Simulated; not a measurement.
# Ho4Au6Sn4, a composed functional: a self-consistent calculation at fixed positions

Program: an electronic-structure code (development build), plane waves with its own PAW datasets. The cell is a slab in vacuum. It was generated, and needn't be a real material.

## Input

Lengths are in Å, energies in eV and positions fractional. Keys for the starting density, mixing and convergence are left out.

```yaml
crystal:
  lattice:
    - [4.902955, 0.0, 0.0]
    - [2.375967, 16.127333, 0.0]
    - [0.0, 0.0, 20.86683287]
  atoms:
    - { symbol: Ho, position: [0.305165, 0.241118, 0.51729471] }
    - { symbol: Ho, position: [0.037118, 0.720033, 0.54668011] }
    - { symbol: Ho, position: [0.161051, 0.484344, 0.52637742] }
    - { symbol: Ho, position: [0.892252, 0.999725, 0.42980895] }
    - { symbol: Au, position: [0.820768, 0.192735, 0.44292961] }
    - { symbol: Au, position: [0.020814, 0.813968, 0.41301067] }
    - { symbol: Au, position: [0.609017, 0.597875, 0.46625884] }
    - { symbol: Au, position: [0.746121, 0.376804, 0.592655] }
    - { symbol: Au, position: [0.406063, 0.052486, 0.49948578] }
    - { symbol: Au, position: [0.966521, 0.902952, 0.5567781] }
    - { symbol: Sn, position: [0.719382, 0.366518, 0.4474524] }
    - { symbol: Sn, position: [0.129557, 0.620632, 0.407345] }
    - { symbol: Sn, position: [0.485275, 0.865063, 0.47935012] }
    - { symbol: Sn, position: [0.894291, 0.122021, 0.57218374] }
kpoints:
  mp_grid: { grid: [4, 2, 1], shift: [0.0, 0.5, 0.0] }
magnetization:
  spin_polarized: false
scf:
  occupations: { method: gaussian, width: 0.2344 }
hamiltonian:
  pseudopotentials: { kind: paw }
  xc: { exchange: r2scan, correlation: pbe }
efield:
  axis: 3
  dipole_correction: true
  amplitude: 0.097
basis:
  ecutwfc: 500
```

## Result

- Free energy: -148423.8670 eV per cell, -10601.7048 eV per atom (its zero depends on the PAW datasets)
- Energy extrapolated to zero smearing: -148423.0238 eV per cell
- Valence electrons: 254
- k-points at the start of the run: 4
- Spin: not polarised

Electrons near each atom are the smooth valence density's integral over a sphere (radii in Å: Ho 1.40, Au 1.40, Sn 1.40). The spheres may overlap, only waves up to 11 Å⁻¹ are summed, and the values aren't ionic charges.

| Atom | Electrons |
|---|---|
| Ho 1 | 18.80 |
| Ho 2 | 18.79 |
| Ho 3 | 18.75 |
| Ho 4 | 18.85 |
| Au 5 | 17.85 |
| Au 6 | 17.79 |
| Au 7 | 17.80 |
| Au 8 | 17.73 |
| Au 9 | 17.82 |
| Au 10 | 17.78 |
| Sn 11 | 12.09 |
| Sn 12 | 12.16 |
| Sn 13 | 12.10 |
| Sn 14 | 12.09 |

Long-wave Fourier components of the smooth valence density, as its integral over the cell times exp(-iG·r), in electrons:

| h k l | d, Å | Re | Im |
|---|---|---|---|
| 0 0 1 | 20.867 | -234 | -8.58 |
| 0 1 0 | 16.127 | 15.4 | -0.32 |
| 0 1 1 | 12.760 | -2.37 | -4.94 |
| 0 1 -1 | 12.760 | -27.6 | 7.46 |
| 0 0 2 | 10.433 | 182 | 14.1 |
| 0 1 2 | 8.760 | -5.62 | 6.77 |
| 0 1 -2 | 8.760 | 32.1 | -14.1 |
| 0 2 0 | 8.064 | 0.14 | 2.48 |
| 0 2 1 | 7.522 | -11.4 | -0.08 |
| 0 2 -1 | 7.522 | 9.57 | -1.03 |
| 0 0 3 | 6.956 | -114 | -14.9 |
| 0 1 3 | 6.387 | 6.09 | -4.92 |
| 0 1 -3 | 6.387 | -25.4 | 18.2 |
| 0 2 2 | 6.380 | 20.2 | -4.37 |

This state isn't known to be the ground state.
